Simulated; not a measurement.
# Tl8Eu3Sr, PBE: a self-consistent calculation at fixed positions

Program: an electronic-structure code (development build), plane waves with its own PAW datasets. The cell is a crystal's, with a point defect. It was generated, and needn't be a real material.

## Input

Lengths are in Å, energies in eV and positions fractional. Keys for the starting density, mixing and convergence are left out.

```yaml
crystal:
  lattice:
    - [-2.631994, 4.137417, 4.495471]
    - [7.822305, 4.158088, 4.433599]
    - [2.648267, 4.184238, -4.528932]
  atoms:
    - { symbol: Tl, position: [0.144746, 0.075085, 0.862966] }
    - { symbol: Tl, position: [0.642086, 0.594931, 0.8986] }
    - { symbol: Tl, position: [0.512278, 0.081372, 0.285891] }
    - { symbol: Tl, position: [0.037719, 0.570686, 0.283775] }
    - { symbol: Tl, position: [0.378487, 0.412218, 0.117374] }
    - { symbol: Tl, position: [0.857784, 0.914224, 0.112217] }
    - { symbol: Tl, position: [0.950783, 0.424942, 0.739981] }
    - { symbol: Tl, position: [0.469538, 0.92678, 0.724235] }
    - { symbol: Eu, position: [0.533336, 0.280227, 0.691119] }
    - { symbol: Eu, position: [0.021635, 0.765672, 0.710722] }
    - { symbol: Sr, position: [0.958203, 0.222492, 0.291808] }
    - { symbol: Eu, position: [0.508075, 0.728862, 0.299051] }
kpoints:
  mp_grid: { grid: [3, 2, 3], shift: [0.5, 0.0, 0.5] }
magnetization:
  spin_polarized: false
scf:
  occupations: { method: fermi_dirac }
  lower_state_search: "off"
hamiltonian:
  pseudopotentials: { kind: paw }
  xc: pbe
basis:
  ecutwfc: 420
```

## Result

- Free energy: -121379.1972 eV per cell, -10114.9331 eV per atom (its zero depends on the PAW datasets)
- Energy extrapolated to zero smearing: -121377.7512 eV per cell
- Valence electrons: 165
- k-points at the start of the run: 10
- Spin: not polarised

Electrons near each atom are the smooth valence density's integral over a sphere (radii in Å: Tl 1.40, Eu 1.40, Sr 1.40). The spheres may overlap, only waves up to 11 Å⁻¹ are summed, and the values aren't ionic charges.

| Atom | Electrons |
|---|---|
| Tl 1 | 11.33 |
| Tl 2 | 11.35 |
| Tl 3 | 11.33 |
| Tl 4 | 11.31 |
| Tl 5 | 11.33 |
| Tl 6 | 11.30 |
| Tl 7 | 11.33 |
| Tl 8 | 11.37 |
| Eu 9 | 14.67 |
| Eu 10 | 14.66 |
| Sr 11 | 7.98 |
| Eu 12 | 14.67 |

Long-wave Fourier components of the smooth valence density, as its integral over the cell times exp(-iG·r), in electrons:

| h k l | d, Å | Re | Im |
|---|---|---|---|
| 0 1 0 | 8.992 | -1.44 | 7.27 |
| 0 1 1 | 6.159 | 3.97 | 2.63 |
| 0 0 1 | 6.132 | 10.2 | 6.71 |
| 1 0 0 | 6.114 | -8.31 | 4.20 |
| 1 1 0 | 6.083 | -13.5 | 4.12 |
| 1 0 -1 | 5.227 | 2.68 | -7.46 |
| 1 -1 -1 | 4.542 | -7.98 | 5.49 |
| 1 1 -1 | 4.496 | -2.11 | -6.51 |
| 0 2 0 | 4.496 | -1.90 | 1.70 |
| 0 2 1 | 4.434 | 1.89 | -2.73 |
| 1 -1 0 | 4.418 | 0.44 | -9.60 |
| 0 1 -1 | 4.404 | -5.21 | -1.05 |
| 1 2 0 | 4.384 | 5.08 | -4.75 |
| 1 1 1 | 4.161 | 13.6 | 1.16 |

This state isn't known to be the ground state.
